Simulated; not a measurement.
# Cd3HgS4, BLYP: a self-consistent calculation at fixed positions

Program: an electronic-structure code (development build), plane waves with its own PAW datasets. The cell is a crystal's, with a point defect. It was generated, and needn't be a real material.

## Input

Lengths are in Å, energies in eV and positions fractional. Keys for the starting density, mixing and convergence are left out.

```yaml
crystal:
  lattice:
    - [-5.9316, 0.227667, -0.058082]
    - [0.058082, -0.24658, 5.754282]
    - [2.767174, 5.642914, 2.659602]
  atoms:
    - { symbol: Cd, position: [0.993623, 0.988721, 0.010926] }
    - { symbol: Hg, position: [0.512059, 0.488834, 0.011052] }
    - { symbol: Cd, position: [0.750179, 0.736167, 0.50594] }
    - { symbol: Cd, position: [0.245276, 0.257729, 0.488884] }
    - { symbol: S, position: [0.879099, 0.131653, 0.271231] }
    - { symbol: S, position: [0.384866, 0.62994, 0.240108] }
    - { symbol: S, position: [0.623534, 0.882142, 0.746297] }
    - { symbol: S, position: [0.121772, 0.379817, 0.74661] }
kpoints:
  mp_grid: { grid: [4, 4, 3], shift: [0.0, 0.0, 0.5] }
magnetization:
  spin_polarized: false
scf:
  occupations: { method: fermi_dirac }
  lower_state_search: "off"
hamiltonian:
  pseudopotentials: { kind: paw }
  xc: blyp
basis:
  ecutwfc: 420
```

## Result

- Free energy: -42281.1021 eV per cell, -5285.1378 eV per atom (its zero depends on the PAW datasets)
- Energy extrapolated to zero smearing: -42281.1019 eV per cell
- Valence electrons: 104
- k-points at the start of the run: 26
- Spin: not polarised

Electrons near each atom are the smooth valence density's integral over a sphere (radii in Å: Cd 1.40, Hg 1.40, S 1.32). The spheres may overlap, only waves up to 11 Å⁻¹ are summed, and the values aren't ionic charges.

| Atom | Electrons |
|---|---|
| Cd 1 | 18.73 |
| Hg 2 | 18.67 |
| Cd 3 | 18.81 |
| Cd 4 | 18.82 |
| S 5 | 5.41 |
| S 6 | 5.45 |
| S 7 | 5.38 |
| S 8 | 5.36 |

Long-wave Fourier components of the smooth valence density, as its integral over the cell times exp(-iG·r), in electrons:

| h k l | d, Å | Re | Im |
|---|---|---|---|
| 0 0 1 | 5.851 | -0.90 | -2.89 |
| 1 0 0 | 5.450 | 0.84 | 2.16 |
| 0 1 0 | 5.331 | -1.96 | -0.10 |
| 1 0 -1 | 5.127 | 0.86 | 1.16 |
| 0 1 1 | 4.990 | 0.31 | 0.78 |
| 1 -1 -1 | 4.151 | -0.55 | 0.11 |
| 1 1 0 | 4.089 | -0.66 | 0.16 |
| 1 -1 0 | 3.583 | 58.3 | 11.2 |
| 1 0 1 | 3.377 | -1.45 | 1.21 |
| 1 1 -1 | 3.363 | 56.9 | 16.6 |
| 0 1 -1 | 3.359 | 3.87 | 0.49 |
| 1 1 1 | 3.341 | 55.8 | -11.5 |
| 1 -1 -2 | 3.217 | 55.6 | -11.4 |
| 1 0 -2 | 3.149 | -0.98 | 0.84 |

This state isn't known to be the ground state.
